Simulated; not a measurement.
# IrCe2In8, LDA +U: a self-consistent calculation at fixed positions

Program: an electronic-structure code (development build), plane waves with its own PAW datasets. The cell is a slab in vacuum. It was generated, and needn't be a real material.

## Input

Lengths are in Å, energies in eV and positions fractional. Keys for the starting density, mixing and convergence are left out.

```yaml
crystal:
  lattice:
    - [13.129772, 0.0, 0.0]
    - [0.31034, 4.603319, 0.0]
    - [0.0, 0.0, 21.13002531]
  atoms:
    - { symbol: Ir, position: [0.644498, 0.012371, 0.59772883], spin: 1.0 }
    - { symbol: Ce, position: [0.257573, 0.010787, 0.45299363], spin: -1.0 }
    - { symbol: Ce, position: [0.890982, 0.024922, 0.53168423], spin: 1.0 }
    - { symbol: In, position: [0.143956, 0.986025, 0.59386082] }
    - { symbol: In, position: [0.056068, 0.538555, 0.48593983] }
    - { symbol: In, position: [0.376332, 0.497894, 0.40227117] }
    - { symbol: In, position: [0.458209, 0.067937, 0.51621161] }
    - { symbol: In, position: [0.740501, 0.573187, 0.56810992] }
    - { symbol: In, position: [0.681147, 0.026742, 0.48010749] }
    - { symbol: In, position: [0.288845, 0.578601, 0.55944123] }
    - { symbol: In, position: [0.823968, 0.536311, 0.42943194] }
kpoints:
  mp_grid: { grid: [2, 4, 1], shift: [0.0, 0.0, 0.0] }
magnetization:
  spin_polarized: true
scf:
  occupations: { method: fermi_dirac, width: 0.1211 }
hamiltonian:
  pseudopotentials: { kind: paw }
  xc: lda
  hubbard:
    projectors: all-electron-ortho-atomic
    sites:
      - { species: Ce, l: f, u_eff: 3.37 }
      - { species: Ir, l: d, u_eff: 3.5 }
efield:
  axis: 3
  dipole_correction: true
basis:
  ecutwfc: 420
```

## Result

- Free energy: -68103.7299 eV per cell, -6191.2482 eV per atom (its zero depends on the PAW datasets)
- Energy extrapolated to zero smearing: -68103.4538 eV per cell
- Valence electrons: 145
- k-points at the start of the run: 6
- Spin: collinear
- Total spin moment of the cell: about -0.1 μB

Electrons near each atom are the smooth valence density's integral over a sphere (radii in Å: Ir 1.40, Ce 1.40, In 1.40). The spheres may overlap, only waves up to 11 Å⁻¹ are summed, and the values aren't ionic charges. The spin moments are the program's own, from other spheres that don't overlap.

| Atom | Electrons | Spin moment, μB |
|---|---|---|
| Ir 1 | 15.99 | 0.01 |
| Ce 2 | 9.41 | -1.01 |
| Ce 3 | 9.34 | 1.00 |
| In 4 | 11.42 | 0.00 |
| In 5 | 11.43 | 0.00 |
| In 6 | 11.44 | -0.01 |
| In 7 | 11.42 | 0.00 |
| In 8 | 11.71 | 0.00 |
| In 9 | 11.61 | 0.00 |
| In 10 | 11.48 | -0.01 |
| In 11 | 11.42 | 0.00 |

Long-wave Fourier components of the smooth valence density, as its integral over the cell times exp(-iG·r), in electrons:

| h k l | d, Å | Re | Im |
|---|---|---|---|
| 0 0 1 | 21.130 | -131 | 11.4 |
| 1 0 0 | 13.100 | -6.95 | 5.65 |
| 1 0 1 | 11.134 | -1.12 | -5.40 |
| 1 0 -1 | 11.134 | 11.4 | -5.41 |
| 0 0 2 | 10.565 | 94.5 | -18.7 |
| 1 0 2 | 8.224 | 8.88 | 5.33 |
| 1 0 -2 | 8.224 | -10.1 | 3.94 |
| 0 0 3 | 7.043 | -49.0 | 19.4 |
| 2 0 0 | 6.550 | -30.7 | -1.42 |
| 2 0 1 | 6.256 | 46.2 | -4.57 |
| 2 0 -1 | 6.256 | 6.85 | 5.21 |
| 1 0 3 | 6.204 | -12.7 | -5.60 |
| 1 0 -3 | 6.204 | 4.15 | -1.03 |
| 2 0 2 | 5.567 | -45.8 | 10.1 |

This state isn't known to be the ground state. An open f shell has many self-consistent states, and a run often ends in a higher one.
